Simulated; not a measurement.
# CrIr, PBE: a self-consistent calculation at fixed positions

Program: an electronic-structure code (development build), plane waves with its own PAW datasets. The cell is a known structure type with other elements put in, at an estimated volume. It was generated, and needn't be a real material.

## Input

Lengths are in Å, energies in eV and positions fractional. Keys for the starting density, mixing and convergence are left out.

```yaml
crystal:
  lattice:
    - [0.0, 2.42256083, 2.42256083]
    - [2.42256083, 0.0, 2.42256083]
    - [2.42256083, 2.42256083, 0.0]
  atoms:
    - { symbol: Cr, position: [0.0, 0.0, 0.0], spin: 3, spin_axis: [0.82048, 0.38727, 0.42052] }
    - { symbol: Ir, position: [0.5, 0.5, 0.5], spin: 1, spin_axis: [-0.08609, -0.89376, -0.4402] }
kpoints:
  mp_grid: { grid: [6, 6, 6], shift: [0.0, 0.0, 0.0] }
magnetization:
  noncollinear: true
  spin_orbit: false
scf:
  occupations: { method: fermi_dirac }
hamiltonian:
  pseudopotentials: { kind: paw }
  xc: pbe
basis:
  ecutwfc: 420
```

## Result

- Free energy: -15311.4729 eV per cell, -7655.7364 eV per atom (its zero depends on the PAW datasets)
- Energy extrapolated to zero smearing: -15311.4258 eV per cell
- Valence electrons: 31
- k-points at the start of the run: 16
- Spin: spinor wavefunctions
- Total spin moment of the cell: about (0.9, 0.5, 0.5) μB

Electrons near each atom are the smooth valence density's integral over a sphere (radii in Å: Cr 1.40, Ir 1.40). The spheres may overlap, only waves up to 11 Å⁻¹ are summed, and the values aren't ionic charges. The spin moments are the program's own, under a smooth weight round each atom that overlaps its neighbours', so an atom can show some of a neighbour's spin and they needn't add up to the total.

| Atom | Electrons | Spin moment (x, y, z), μB |
|---|---|---|
| Cr 1 | 14.05 | 0.91, 0.47, 0.49 |
| Ir 2 | 16.30 | -0.05, -0.02, -0.03 |

Long-wave Fourier components of the smooth valence density, as its integral over the cell times exp(-iG·r), in electrons:

| h k l | d, Å | Re | Im |
|---|---|---|---|
| 0 0 1 | 2.797 | -0.32 | 0.00 |
| 0 1 0 | 2.797 | -0.32 | 0.00 |
| 1 0 0 | 2.797 | -0.32 | 0.00 |
| 1 1 1 | 2.797 | -0.32 | 0.00 |
| 0 1 1 | 2.423 | 15.6 | 0.00 |
| 1 0 1 | 2.423 | 15.6 | 0.00 |
| 1 1 0 | 2.423 | 15.6 | 0.00 |
| 1 2 1 | 1.713 | 9.57 | 0.00 |
| 2 1 1 | 1.713 | 9.57 | 0.00 |
| 0 1 -1 | 1.713 | 9.57 | 0.00 |
| 1 0 -1 | 1.713 | 9.57 | 0.00 |
| 1 1 2 | 1.713 | 9.57 | 0.00 |
| 1 -1 0 | 1.713 | 9.57 | 0.00 |
| 0 1 2 | 1.461 | 1.63 | 0.00 |

This state isn't known to be the ground state.
